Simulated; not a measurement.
# Ni6Se6Tl3, revPBE: a self-consistent calculation at fixed positions

Program: an electronic-structure code (development build), plane waves with its own PAW datasets. The cell is a slab in vacuum. It was generated, and needn't be a real material.

## Input

Lengths are in Å, energies in eV and positions fractional. Keys for the starting density, mixing and convergence are left out.

```yaml
crystal:
  lattice:
    - [3.925758, 0.0, 0.0]
    - [-0.010265, -3.944622, 0.0]
    - [0.0, 0.0, 35.9890296]
  atoms:
    - { symbol: Ni, position: [0.647786, 0.181823, 0.38178762] }
    - { symbol: Ni, position: [0.159177, 0.747339, 0.57416899] }
    - { symbol: Ni, position: [0.75522, 0.181914, 0.76381692] }
    - { symbol: Ni, position: [0.171131, 0.744113, 0.38375072] }
    - { symbol: Ni, position: [0.759234, 0.170001, 0.56793003] }
    - { symbol: Ni, position: [0.159294, 0.688016, 0.75848589] }
    - { symbol: Se, position: [0.708642, 0.708959, 0.3368547] }
    - { symbol: Se, position: [0.21196, 0.213719, 0.52981185] }
    - { symbol: Se, position: [0.696125, 0.681457, 0.7177929] }
    - { symbol: Se, position: [0.664734, 0.708238, 0.23618308] }
    - { symbol: Se, position: [0.197574, 0.15404, 0.42537092] }
    - { symbol: Se, position: [0.740758, 0.666011, 0.6163194] }
    - { symbol: Tl, position: [0.1469, 0.179132, 0.28490548] }
    - { symbol: Tl, position: [0.664321, 0.727505, 0.47397938] }
    - { symbol: Tl, position: [0.200032, 0.18169, 0.66522145] }
kpoints:
  mp_grid: { grid: [5, 5, 1], shift: [0.0, 0.5, 0.0] }
magnetization:
  spin_polarized: false
scf:
  occupations: { method: fermi_dirac }
  lower_state_search: "off"
hamiltonian:
  pseudopotentials: { kind: paw }
  xc: revpbe
efield:
  axis: 3
  dipole_correction: true
basis:
  ecutwfc: 420
```

## Result

- Free energy: -102263.3155 eV per cell, -6817.5544 eV per atom (its zero depends on the PAW datasets)
- Energy extrapolated to zero smearing: -102262.9688 eV per cell
- Valence electrons: 243
- k-points at the start of the run: 13
- Spin: not polarised

Electrons near each atom are the smooth valence density's integral over a sphere (radii in Å: Ni 1.38, Se 1.40, Tl 1.40). The spheres may overlap, only waves up to 11 Å⁻¹ are summed, and the values aren't ionic charges.

| Atom | Electrons |
|---|---|
| Ni 1 | 17.46 |
| Ni 2 | 17.61 |
| Ni 3 | 17.21 |
| Ni 4 | 17.58 |
| Ni 5 | 17.60 |
| Ni 6 | 17.35 |
| Se 7 | 14.94 |
| Se 8 | 15.09 |
| Se 9 | 15.00 |
| Se 10 | 14.62 |
| Se 11 | 15.13 |
| Se 12 | 15.03 |
| Tl 13 | 11.13 |
| Tl 14 | 11.17 |
| Tl 15 | 11.17 |

Long-wave Fourier components of the smooth valence density, as the integral over the cell of the density times exp(-iG·r), in electrons:

| h k l | d, Å | Re | Im |
|---|---|---|---|
| 0 0 1 | 35.989 | -130 | 16.1 |
| 0 0 2 | 17.994 | -26.7 | 7.35 |
| 0 0 3 | 11.996 | 28.3 | -17.3 |
| 0 0 4 | 8.997 | 10.4 | -23.8 |
| 0 0 5 | 7.198 | 40.6 | 54.6 |
| 0 0 6 | 5.998 | -70.5 | -30.3 |
| 0 0 7 | 5.141 | 5.24 | 1.95 |
| 0 0 8 | 4.499 | 31.0 | -5.33 |
| 0 0 9 | 3.999 | 12.3 | -0.68 |
| 0 1 0 | 3.945 | 11.5 | 20.2 |
| 1 0 0 | 3.926 | 11.9 | 19.0 |
| 0 1 1 | 3.921 | -12.4 | -7.03 |
| 0 1 -1 | 3.921 | -15.3 | 6.66 |
| 1 0 1 | 3.903 | -12.4 | 18.3 |

This state isn't known to be the ground state. Spin polarisation was switched off, and a magnetic state may lie much lower.
